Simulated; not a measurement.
# Si2Ti6S4, a composed functional: a self-consistent calculation at fixed positions

Program: an electronic-structure code (development build), plane waves with its own PAW datasets. The cell is a known structure type with other elements put in, at an estimated volume. It was generated, and needn't be a real material.

## Input

Lengths are in Å, energies in eV and positions fractional. Keys for the starting density, mixing and convergence are left out.

```yaml
crystal:
  lattice:
    - [1.714481, 2.969566, 0.0]
    - [-1.714481, 2.969566, 0.0]
    - [0.0, 0.0, 19.723296]
  atoms:
    - { symbol: Si, position: [0.0, 0.0, 0.25] }
    - { symbol: Si, position: [0.0, 0.0, 0.75] }
    - { symbol: Ti, position: [0.3333, 0.3334, 0.3654] }
    - { symbol: Ti, position: [0.6666, 0.6667, 0.8654] }
    - { symbol: Ti, position: [0.3333, 0.3334, 0.1346] }
    - { symbol: Ti, position: [0.6667, 0.6667, 0.6346] }
    - { symbol: Ti, position: [0.0, 0.0, 0.0] }
    - { symbol: Ti, position: [0.0, 0.0, 0.5] }
    - { symbol: S, position: [0.6667, 0.6666, 0.0723] }
    - { symbol: S, position: [0.3334, 0.3333, 0.5723] }
    - { symbol: S, position: [0.6667, 0.6666, 0.4277] }
    - { symbol: S, position: [0.3333, 0.3333, 0.9277] }
kpoints:
  mp_grid: { grid: [6, 6, 1], shift: [0.0, 0.0, 0.5] }
magnetization:
  spin_polarized: false
scf:
  occupations: { method: fermi_dirac }
  lower_state_search: "off"
hamiltonian:
  pseudopotentials: { kind: paw }
  xc: { exchange: rpbe, correlation: pbe }
basis:
  ecutwfc: 420
```

## Result

- Free energy: -19933.2005 eV per cell, -1661.1000 eV per atom (its zero depends on the PAW datasets)
- Energy extrapolated to zero smearing: -19933.0267 eV per cell
- Valence electrons: 104
- k-points at the start of the run: 13
- Spin: not polarised

Electrons near each atom are the smooth valence density's integral over a sphere (radii in Å: Si 1.40, Ti 1.40, S 1.32). The spheres may overlap, only waves up to 11 Å⁻¹ are summed, and the values aren't ionic charges.

| Atom | Electrons |
|---|---|
| Si 1 | 2.88 |
| Si 2 | 2.88 |
| Ti 3 | 11.07 |
| Ti 4 | 11.07 |
| Ti 5 | 11.07 |
| Ti 6 | 11.07 |
| Ti 7 | 11.23 |
| Ti 8 | 11.23 |
| S 9 | 5.86 |
| S 10 | 5.86 |
| S 11 | 5.86 |
| S 12 | 5.86 |

Long-wave Fourier components of the smooth valence density, as its integral over the cell times exp(-iG·r), in electrons:

| h k l | d, Å | Re | Im |
|---|---|---|---|
| 0 0 2 | 9.862 | 23.7 | 0.00 |
| 0 0 4 | 4.931 | -17.6 | 0.00 |
| 0 0 6 | 3.287 | 13.0 | 0.00 |
| 0 1 0 | 2.970 | -3.12 | 0.00 |
| 1 0 0 | 2.970 | -3.12 | 0.00 |
| 1 1 0 | 2.970 | -3.12 | 0.00 |
| 0 1 1 | 2.937 | -14.7 | 0.01 |
| 0 1 -1 | 2.937 | 14.7 | -0.01 |
| 1 0 1 | 2.937 | -14.7 | -0.01 |
| 1 0 -1 | 2.937 | 14.7 | 0.00 |
| 1 1 1 | 2.937 | 14.7 | -0.01 |
| 1 1 -1 | 2.937 | -14.7 | 0.00 |
| 0 1 2 | 2.843 | 11.0 | 0.00 |
| 0 1 -2 | 2.843 | 11.0 | 0.00 |

This state isn't known to be the ground state.
